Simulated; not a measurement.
# Ce4Pd4V4, a composed functional: a self-consistent calculation at fixed positions

Program: an electronic-structure code (development build), plane waves with its own PAW datasets. The cell is a known structure type with other elements put in, at an estimated volume. It was generated, and needn't be a real material.

## Input

Lengths are in Å, energies in eV and positions fractional. Keys for the starting density, mixing and convergence are left out.

```yaml
crystal:
  lattice:
    - [7.13534569, 0.0, 0.0]
    - [0.0, 7.54174883, 0.0]
    - [0.0, 0.0, 4.45461949]
  atoms:
    - { symbol: Ce, position: [0.48789, 0.20123, 0.75] }
    - { symbol: Ce, position: [0.51211, 0.79877, 0.25] }
    - { symbol: Ce, position: [0.01211, 0.70123, 0.25] }
    - { symbol: Ce, position: [0.98789, 0.29877, 0.75] }
    - { symbol: Pd, position: [0.70069, 0.58502, 0.7559] }
    - { symbol: Pd, position: [0.29931, 0.41498, 0.2559] }
    - { symbol: Pd, position: [0.79931, 0.08502, 0.2559] }
    - { symbol: Pd, position: [0.20069, 0.91498, 0.7559] }
    - { symbol: V, position: [0.81342, 0.9132, 0.7533] }
    - { symbol: V, position: [0.18658, 0.0868, 0.2533] }
    - { symbol: V, position: [0.68658, 0.4132, 0.2533] }
    - { symbol: V, position: [0.31342, 0.5868, 0.7533] }
kpoints:
  mp_grid: { grid: [3, 3, 4], shift: [0.0, 0.5, 0.5] }
magnetization:
  spin_polarized: false
scf:
  occupations: { method: fermi_dirac }
  lower_state_search: standard
hamiltonian:
  pseudopotentials: { kind: paw }
  xc: { exchange: r2scan, correlation: pbesol }
basis:
  ecutwfc: 500
```

## Result

- Free energy: -66056.8086 eV per cell, -5504.7341 eV per atom (its zero depends on the PAW datasets)
- Energy extrapolated to zero smearing: -66056.3066 eV per cell
- Valence electrons: 172
- k-points at the start of the run: 8
- Spin: not polarised

Electrons near each atom are the smooth valence density's integral over a sphere (radii in Å: Ce 1.40, Pd 1.40, V 1.40). The spheres may overlap, only waves up to 11 Å⁻¹ are summed, and the values aren't ionic charges.

| Atom | Electrons |
|---|---|
| Ce 1 | 9.40 |
| Ce 2 | 9.40 |
| Ce 3 | 9.40 |
| Ce 4 | 9.40 |
| Pd 5 | 17.53 |
| Pd 6 | 17.53 |
| Pd 7 | 17.53 |
| Pd 8 | 17.53 |
| V 9 | 12.13 |
| V 10 | 12.13 |
| V 11 | 12.13 |
| V 12 | 12.13 |

Long-wave Fourier components of the smooth valence density, as its integral over the cell times exp(-iG·r), in electrons:

| h k l | d, Å | Re | Im |
|---|---|---|---|
| 1 1 0 | 5.183 | 20.6 | 0.00 |
| 1 -1 0 | 5.183 | 20.6 | 0.00 |
| 0 1 1 | 3.836 | -23.5 | 1.46 |
| 0 1 -1 | 3.836 | 23.5 | 1.46 |
| 0 2 0 | 3.771 | 23.2 | 0.00 |
| 2 0 0 | 3.568 | -45.8 | 0.00 |
| 1 1 1 | 3.378 | 13.8 | -0.96 |
| 1 1 -1 | 3.378 | -13.8 | -0.96 |
| 1 -1 1 | 3.378 | 13.8 | -0.96 |
| 1 -1 -1 | 3.378 | -13.8 | -0.96 |
| 1 2 0 | 3.334 | 11.9 | 0.00 |
| 1 -2 0 | 3.334 | -11.9 | 0.00 |
| 2 1 0 | 3.225 | 4.50 | 0.00 |
| 2 -1 0 | 3.225 | -4.50 | 0.00 |

This state isn't known to be the ground state.
